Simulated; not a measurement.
# O2NC3SiH9, r2SCAN: a self-consistent calculation at fixed positions

Program: an electronic-structure code (development build), plane waves with its own PAW datasets. The system is an isolated atom, molecule or cluster in a periodic box.

## Input

Lengths are in Å, energies in eV and positions fractional. Keys for the starting density, mixing and convergence are left out.

```yaml
crystal:
  lattice:
    - [13.874746, 0.0, 0.0]
    - [0.0, 12.678, 0.0]
    - [0.0, 0.0, 13.982581]
  atoms:
    - { symbol: O, position: [0.388000509, 0.5795779, 0.636955425] }
    - { symbol: "N", position: [0.445905377, 0.556859703, 0.5585391] }
    - { symbol: O, position: [0.396249808, 0.492442745, 0.500407288] }
    - { symbol: C, position: [0.52888704, 0.499974797, 0.596580468] }
    - { symbol: C, position: [0.611570872, 0.498284056, 0.52594763] }
    - { symbol: Si, position: [0.563224923, 0.477127623, 0.40170312] }
    - { symbol: C, position: [0.431258067, 0.507412021, 0.406787334] }
    - { symbol: H, position: [0.339069488, 0.628923885, 0.613879432] }
    - { symbol: H, position: [0.508463719, 0.420792797, 0.613317718] }
    - { symbol: H, position: [0.554651498, 0.535562103, 0.663545437] }
    - { symbol: H, position: [0.660930512, 0.436384209, 0.541896258] }
    - { symbol: H, position: [0.647860988, 0.572880815, 0.52943136] }
    - { symbol: H, position: [0.577825185, 0.371076115, 0.376717789] }
    - { symbol: H, position: [0.609710591, 0.547299873, 0.336454563] }
    - { symbol: H, position: [0.419248496, 0.587773091, 0.383287772] }
    - { symbol: H, position: [0.394131711, 0.456137414, 0.357624836] }
kpoints:
  mp_grid: { grid: [1, 1, 1], shift: [0.0, 0.0, 0.0] }
magnetization:
  spin_polarized: false
scf:
  occupations: { method: fixed }
  lower_state_search: "off"
hamiltonian:
  pseudopotentials: { kind: paw }
  xc: r2scan
basis:
  ecutwfc: 500
```

## Result

- Free energy: -3055.4495 eV per cell, -190.9656 eV per atom (its zero depends on the PAW datasets)
- Valence electrons: 42
- k-points at the start of the run: 1
- Spin: not polarised

Electrons near each atom are the smooth valence density's integral over a sphere (radii in Å: O 0.95, N 1.02, C 1.06, Si 1.40, H 0.66). The spheres may overlap, only waves up to 11 Å⁻¹ are summed, and the values aren't ionic charges.

| Atom | Electrons |
|---|---|
| O 1 | 5.99 |
| N 2 | 5.80 |
| O 3 | 6.08 |
| C 4 | 4.80 |
| C 5 | 4.64 |
| Si 6 | 4.45 |
| C 7 | 4.76 |
| H 8 | 1.03 |
| H 9 | 0.92 |
| H 10 | 0.88 |
| H 11 | 0.91 |
| H 12 | 0.90 |
| H 13 | 0.79 |
| H 14 | 0.77 |
| H 15 | 0.90 |
| H 16 | 0.90 |

Long-wave Fourier components of the smooth valence density, as its integral over the cell times exp(-iG·r), in electrons:

| h k l | d, Å | Re | Im |
|---|---|---|---|
| 0 0 1 | 13.983 | -34.1 | 4.43 |
| 1 0 0 | 13.875 | -34.4 | -4.86 |
| 0 1 0 | 12.678 | -38.6 | 4.14 |
| 1 0 1 | 9.849 | 30.6 | 0.22 |
| 1 0 -1 | 9.849 | 25.4 | 7.11 |
| 0 1 1 | 9.392 | 28.2 | -6.80 |
| 0 1 -1 | 9.392 | 34.8 | 0.94 |
| 1 1 0 | 9.359 | 34.8 | 1.14 |
| 1 -1 0 | 9.359 | 28.6 | 7.49 |
| 1 1 1 | 7.778 | -27.5 | 3.64 |
| 1 1 -1 | 7.778 | -28.7 | -5.66 |
| 1 -1 1 | 7.778 | -28.1 | -4.12 |
| 1 -1 -1 | 7.778 | -19.1 | -7.10 |
| 0 0 2 | 6.991 | 16.3 | -6.74 |

This state isn't known to be the ground state.
